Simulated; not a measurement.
# Rh8P4, a composed functional: a self-consistent calculation at fixed positions

Program: an electronic-structure code (development build), plane waves with its own PAW datasets. The cell is a known structure type with other elements put in, at an estimated volume. It was generated, and needn't be a real material.

## Input

Lengths are in Å, energies in eV and positions fractional. Keys for the starting density, mixing and convergence are left out.

```yaml
crystal:
  lattice:
    - [5.92929218, 0.0, 0.0]
    - [0.0, 4.35398176, 0.0]
    - [0.0, 0.0, 8.13910205]
  atoms:
    - { symbol: Rh, position: [0.167, 0.25, 0.577] }
    - { symbol: Rh, position: [0.333, 0.75, 0.077] }
    - { symbol: Rh, position: [0.667, 0.25, 0.923] }
    - { symbol: Rh, position: [0.833, 0.75, 0.423] }
    - { symbol: Rh, position: [0.026, 0.25, 0.2] }
    - { symbol: Rh, position: [0.474, 0.75, 0.7] }
    - { symbol: Rh, position: [0.526, 0.25, 0.3] }
    - { symbol: Rh, position: [0.974, 0.75, 0.8] }
    - { symbol: P, position: [0.73, 0.25, 0.6] }
    - { symbol: P, position: [0.77, 0.75, 0.1] }
    - { symbol: P, position: [0.23, 0.25, 0.9] }
    - { symbol: P, position: [0.27, 0.75, 0.4] }
kpoints:
  mp_grid: { grid: [3, 4, 3], shift: [0.5, 0.0, 0.5] }
magnetization:
  spin_polarized: false
scf:
  occupations: { method: fermi_dirac, width: 0.078 }
  lower_state_search: "off"
hamiltonian:
  pseudopotentials: { kind: paw }
  xc: { exchange: r2scan, correlation: pbe }
basis:
  ecutwfc: 500
```

## Result

- Free energy: -54352.7615 eV per cell, -4529.3968 eV per atom (its zero depends on the PAW datasets)
- Energy extrapolated to zero smearing: -54352.6415 eV per cell
- Valence electrons: 156
- k-points at the start of the run: 12
- Spin: not polarised

Electrons near each atom are the smooth valence density's integral over a sphere (radii in Å: Rh 1.40, P 1.39). The spheres may overlap, only waves up to 11 Å⁻¹ are summed, and the values aren't ionic charges.

| Atom | Electrons |
|---|---|
| Rh 1 | 15.99 |
| Rh 2 | 15.99 |
| Rh 3 | 15.99 |
| Rh 4 | 15.99 |
| Rh 5 | 15.90 |
| Rh 6 | 15.90 |
| Rh 7 | 15.90 |
| Rh 8 | 15.90 |
| P 9 | 4.31 |
| P 10 | 4.31 |
| P 11 | 4.31 |
| P 12 | 4.31 |

Long-wave Fourier components of the smooth valence density, as the integral over the cell of the density times exp(-iG·r), in electrons:

| h k l | d, Å | Re | Im |
|---|---|---|---|
| 1 0 1 | 4.792 | -6.30 | 0.00 |
| 1 0 -1 | 4.792 | -6.30 | 0.00 |
| 0 0 2 | 4.070 | -9.17 | 0.00 |
| 0 1 1 | 3.839 | -18.5 | 0.00 |
| 0 1 -1 | 3.839 | 18.5 | 0.00 |
| 1 0 2 | 3.355 | -29.8 | 0.00 |
| 1 0 -2 | 3.355 | 29.8 | 0.00 |
| 1 1 1 | 3.223 | 26.2 | 0.00 |
| 1 1 -1 | 3.223 | 26.2 | 0.00 |
| 1 -1 1 | 3.223 | -26.2 | 0.00 |
| 1 -1 -1 | 3.223 | -26.2 | 0.00 |
| 2 0 0 | 2.965 | 12.6 | 0.00 |
| 2 0 1 | 2.786 | 4.73 | 0.00 |
| 2 0 -1 | 2.786 | -4.73 | 0.00 |

This state isn't known to be the ground state.
